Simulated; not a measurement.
# Eu6Rh2, LDA: a self-consistent calculation at fixed positions

Program: an electronic-structure code (development build), plane waves with its own PAW datasets. The cell is a known structure type with other elements put in, at an estimated volume. It was generated, and needn't be a real material.

## Input

Lengths are in Å, energies in eV and positions fractional. Keys for the starting density, mixing and convergence are left out.

```yaml
crystal:
  lattice:
    - [6.25470901, 0.0, 0.0]
    - [0.0, 6.25470901, 0.0]
    - [0.0, 0.0, 6.25470901]
  atoms:
    - { symbol: Eu, position: [0.25, 0.0, 0.5] }
    - { symbol: Eu, position: [0.5, 0.75, 0.0] }
    - { symbol: Eu, position: [0.75, 0.0, 0.5] }
    - { symbol: Eu, position: [0.5, 0.25, 0.0] }
    - { symbol: Eu, position: [0.0, 0.5, 0.75] }
    - { symbol: Eu, position: [0.0, 0.5, 0.25] }
    - { symbol: Rh, position: [0.0, 0.0, 0.0] }
    - { symbol: Rh, position: [0.5, 0.5, 0.5] }
kpoints:
  mp_grid: { grid: [3, 3, 3], shift: [0.0, 0.0, 0.0] }
magnetization:
  spin_polarized: false
scf:
  occupations: { method: gaussian, width: 0.0434 }
  lower_state_search: "off"
hamiltonian:
  pseudopotentials: { kind: paw }
  xc: lda
basis:
  ecutwfc: 420
```

## Result

- Free energy: -63910.1504 eV per cell, -7988.7688 eV per atom (its zero depends on the PAW datasets)
- Energy extrapolated to zero smearing: -63910.0014 eV per cell
- Valence electrons: 136
- k-points at the start of the run: 4
- Spin: not polarised

Electrons near each atom are the smooth valence density's integral over a sphere (radii in Å: Eu 1.40, Rh 1.40). The spheres may overlap, only waves up to 11 Å⁻¹ are summed, and the values aren't ionic charges.

| Atom | Electrons |
|---|---|
| Eu 1 | 14.78 |
| Eu 2 | 14.78 |
| Eu 3 | 14.78 |
| Eu 4 | 14.78 |
| Eu 5 | 14.78 |
| Eu 6 | 14.78 |
| Rh 7 | 15.88 |
| Rh 8 | 15.88 |

Long-wave Fourier components of the smooth valence density, as its integral over the cell times exp(-iG·r), in electrons:

| h k l | d, Å | Re | Im |
|---|---|---|---|
| 0 1 1 | 4.423 | 2.16 | 0.00 |
| 0 1 -1 | 4.423 | 2.16 | 0.00 |
| 1 0 1 | 4.423 | 2.16 | 0.00 |
| 1 0 -1 | 4.423 | 2.16 | 0.00 |
| 1 1 0 | 4.423 | 2.16 | 0.00 |
| 1 -1 0 | 4.423 | 2.16 | 0.00 |
| 0 0 2 | 3.127 | 42.3 | 0.00 |
| 0 2 0 | 3.127 | 42.3 | 0.00 |
| 2 0 0 | 3.127 | 42.3 | 0.00 |
| 0 1 2 | 2.797 | 36.0 | 0.00 |
| 0 1 -2 | 2.797 | 36.0 | 0.00 |
| 0 2 1 | 2.797 | -36.0 | 0.00 |
| 0 2 -1 | 2.797 | -36.0 | 0.00 |
| 1 0 2 | 2.797 | -36.0 | 0.00 |

This state isn't known to be the ground state.
